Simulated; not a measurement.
# ZrCs2F6, PBE: a self-consistent calculation at fixed positions

Program: an electronic-structure code (development build), plane waves with its own PAW datasets. The cell is a known structure type with other elements put in, then strained and with its atoms displaced. It was generated, and needn't be a real material.

## Input

Lengths are in Å, energies in eV and positions fractional. Keys for the starting density, mixing and convergence are left out.

```yaml
crystal:
  lattice:
    - [3.147373, 5.419055, -0.014508]
    - [-3.118523, 5.402398, -0.017767]
    - [0.002551, -0.014581, 4.892314]
  atoms:
    - { symbol: Zr, position: [0.997833, 0.007318, 0.012875] }
    - { symbol: Cs, position: [0.319946, 0.338028, 0.715002] }
    - { symbol: Cs, position: [0.680198, 0.664731, 0.301279] }
    - { symbol: F, position: [0.152352, 0.703641, 0.21997] }
    - { symbol: F, position: [0.166432, 0.149803, 0.18571] }
    - { symbol: F, position: [0.684149, 0.165444, 0.187056] }
    - { symbol: F, position: [0.856598, 0.318116, 0.802414] }
    - { symbol: F, position: [0.315833, 0.839114, 0.798344] }
    - { symbol: F, position: [0.8564, 0.833363, 0.809807] }
kpoints:
  mp_grid: { grid: [4, 4, 4], shift: [0.0, 0.0, 0.5] }
magnetization:
  spin_polarized: false
scf:
  occupations: { method: fermi_dirac }
  lower_state_search: "off"
hamiltonian:
  pseudopotentials: { kind: paw }
  xc: pbe
basis:
  ecutwfc: 420
```

## Result

- Free energy: -20388.7162 eV per cell, -2265.4129 eV per atom (its zero depends on the PAW datasets)
- Energy extrapolated to zero smearing: -20388.7162 eV per cell
- Valence electrons: 72
- k-points at the start of the run: 32
- Spin: not polarised

Electrons near each atom are the smooth valence density's integral over a sphere (radii in Å: Zr 1.40, Cs 1.40, F 0.96). The spheres may overlap, only waves up to 11 Å⁻¹ are summed, and the values aren't ionic charges.

| Atom | Electrons |
|---|---|
| Zr 1 | 11.13 |
| Cs 2 | 6.71 |
| Cs 3 | 6.71 |
| F 4 | 6.76 |
| F 5 | 6.79 |
| F 6 | 6.78 |
| F 7 | 6.75 |
| F 8 | 6.74 |
| F 9 | 6.76 |

Long-wave Fourier components of the smooth valence density, as its integral over the cell times exp(-iG·r), in electrons:

| h k l | d, Å | Re | Im |
|---|---|---|---|
| 1 0 0 | 5.435 | 13.8 | -0.65 |
| 1 1 0 | 5.411 | 11.7 | -0.95 |
| 0 1 0 | 5.410 | 12.0 | 0.30 |
| 0 0 1 | 4.892 | 18.2 | -0.41 |
| 1 0 -1 | 3.640 | 11.6 | 0.37 |
| 1 1 -1 | 3.640 | 8.40 | 1.00 |
| 0 1 -1 | 3.636 | 12.9 | -0.29 |
| 1 0 1 | 3.632 | 9.82 | 0.64 |
| 0 1 1 | 3.622 | 10.3 | -3.38 |
| 1 1 1 | 3.618 | 12.4 | -1.94 |
| 2 1 0 | 3.133 | 1.64 | -0.43 |
| 1 -1 0 | 3.133 | 1.75 | -1.60 |
| 1 2 0 | 3.119 | 1.81 | 0.53 |
| 2 0 0 | 2.717 | -11.7 | 0.87 |

This state isn't known to be the ground state.
